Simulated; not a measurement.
# Ge2Lu2Ag2, PBE: a self-consistent calculation at fixed positions

Program: an electronic-structure code (development build), plane waves with its own PAW datasets. The cell is a known structure type with other elements put in, then strained and with its atoms displaced. It was generated, and needn't be a real material.

## Input

Lengths are in Å, energies in eV and positions fractional. Keys for the starting density, mixing and convergence are left out.

```yaml
crystal:
  lattice:
    - [4.474214, 0.055131, -0.093952]
    - [-2.189362, 3.851402, 0.046815]
    - [-0.146593, -0.000289, 6.917527]
  atoms:
    - { symbol: Ge, position: [0.348716, 0.689666, 0.288117] }
    - { symbol: Ge, position: [0.698503, 0.343116, 0.765082] }
    - { symbol: Lu, position: [0.008054, 0.011691, 0.998849] }
    - { symbol: Lu, position: [0.008984, 0.020301, 0.504573] }
    - { symbol: Ag, position: [0.325175, 0.687311, 0.674192] }
    - { symbol: Ag, position: [0.648617, 0.336222, 0.180789] }
kpoints:
  mp_grid: { grid: [5, 5, 3], shift: [0.5, 0.5, 0.0] }
magnetization:
  spin_polarized: false
scf:
  occupations: { method: fermi_dirac }
  lower_state_search: "off"
hamiltonian:
  pseudopotentials: { kind: paw }
  xc: pbe
basis:
  ecutwfc: 420
```

## Result

- Free energy: -53238.6758 eV per cell, -8873.1126 eV per atom (its zero depends on the PAW datasets)
- Energy extrapolated to zero smearing: -53238.6589 eV per cell
- Valence electrons: 116
- k-points at the start of the run: 38
- Spin: not polarised

Electrons near each atom are the smooth valence density's integral over a sphere (radii in Å: Ge 1.40, Lu 1.40, Ag 1.40). The spheres may overlap, only waves up to 11 Å⁻¹ are summed, and the values aren't ionic charges.

| Atom | Electrons |
|---|---|
| Ge 1 | 13.06 |
| Ge 2 | 13.07 |
| Lu 3 | 22.87 |
| Lu 4 | 22.94 |
| Ag 5 | 18.34 |
| Ag 6 | 18.26 |

Long-wave Fourier components of the smooth valence density, as the integral over the cell of the density times exp(-iG·r), in electrons:

| h k l | d, Å | Re | Im |
|---|---|---|---|
| 0 0 1 | 6.913 | -2.48 | 0.80 |
| 1 0 0 | 3.915 | 13.6 | -1.87 |
| 0 1 0 | 3.878 | 15.4 | -1.89 |
| 1 -1 0 | 3.832 | 11.0 | 0.01 |
| 1 0 -1 | 3.461 | -2.36 | 8.31 |
| 0 0 2 | 3.457 | 0.47 | -15.9 |
| 1 -1 -1 | 3.405 | 6.80 | -10.5 |
| 0 1 1 | 3.383 | -3.92 | -12.4 |
| 0 1 -1 | 3.381 | 3.69 | -13.3 |
| 1 0 1 | 3.354 | 3.33 | 18.3 |
| 1 -1 1 | 3.301 | -1.49 | -17.0 |
| 1 0 -2 | 2.639 | 45.9 | -9.32 |
| 1 -1 -2 | 2.615 | 51.0 | -1.82 |
| 0 1 2 | 2.581 | 43.3 | 1.78 |

This state isn't known to be the ground state.
